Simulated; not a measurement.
# Ni2Sn2, PBE: a self-consistent calculation at fixed positions

Program: an electronic-structure code (development build), plane waves with its own PAW datasets. The cell is a known structure type with other elements put in, at an estimated volume. It was generated, and needn't be a real material.

## Input

Lengths are in Å, energies in eV and positions fractional. Keys for the starting density, mixing and convergence are left out.

```yaml
crystal:
  lattice:
    - [4.1258188, 0.0, 0.0]
    - [-2.0629089, 3.57306696, 0.0]
    - [0.0, 0.0, 5.00809388]
  atoms:
    - { symbol: Ni, position: [0.0, 0.0, 0.0], spin: 2, spin_axis: [1.0, 0.0, 0.0] }
    - { symbol: Ni, position: [0.0, 0.0, 0.5], spin: 2, spin_axis: [1.0, 0.0, 0.0] }
    - { symbol: Sn, position: [0.33333, 0.66667, 0.25] }
    - { symbol: Sn, position: [0.66666, 0.33333, 0.75] }
kpoints:
  mp_grid: { grid: [5, 5, 4], shift: [0.0, 0.0, 0.0] }
magnetization:
  noncollinear: true
  spin_orbit: false
  spin_spiral: { q: [0.0, 0.0, 0.0] }
scf:
  occupations: { method: fermi_dirac }
hamiltonian:
  pseudopotentials: { kind: paw }
  xc: pbe
basis:
  ecutwfc: 420
```

## Result

- Free energy: -23728.8126 eV per cell, -5932.2031 eV per atom (its zero depends on the PAW datasets)
- Energy extrapolated to zero smearing: -23728.7788 eV per cell
- Valence electrons: 64
- k-points at the start of the run: 15
- Spin: spinor wavefunctions, with every site's spin moment under 0.01 μB

Electrons near each atom are the smooth valence density's integral over a sphere (radii in Å: Ni 1.38, Sn 1.40). The spheres may overlap, only waves up to 11 Å⁻¹ are summed, and the values aren't ionic charges.

| Atom | Electrons |
|---|---|
| Ni 1 | 17.72 |
| Ni 2 | 17.72 |
| Sn 3 | 12.34 |
| Sn 4 | 12.34 |

Long-wave Fourier components of the smooth valence density, as the integral over the cell of the density times exp(-iG·r), in electrons:

| h k l | d, Å | Re | Im |
|---|---|---|---|
| 0 1 0 | 3.573 | 20.1 | 0.00 |
| 1 0 0 | 3.573 | 20.1 | 0.00 |
| 1 -1 0 | 3.573 | 20.1 | 0.00 |
| 0 1 1 | 2.909 | 13.7 | 0.00 |
| 0 1 -1 | 2.909 | -13.7 | 0.00 |
| 1 0 1 | 2.909 | -13.7 | 0.00 |
| 1 0 -1 | 2.909 | 13.7 | 0.00 |
| 1 -1 1 | 2.909 | 13.7 | 0.00 |
| 1 -1 -1 | 2.909 | -13.7 | 0.00 |
| 0 0 2 | 2.504 | 10.8 | 0.00 |
| 1 -2 0 | 2.063 | 32.3 | 0.00 |
| 1 1 0 | 2.063 | 32.3 | 0.00 |
| 2 -1 0 | 2.063 | 32.3 | 0.00 |
| 0 1 2 | 2.051 | 26.7 | 0.00 |

This state isn't known to be the ground state.
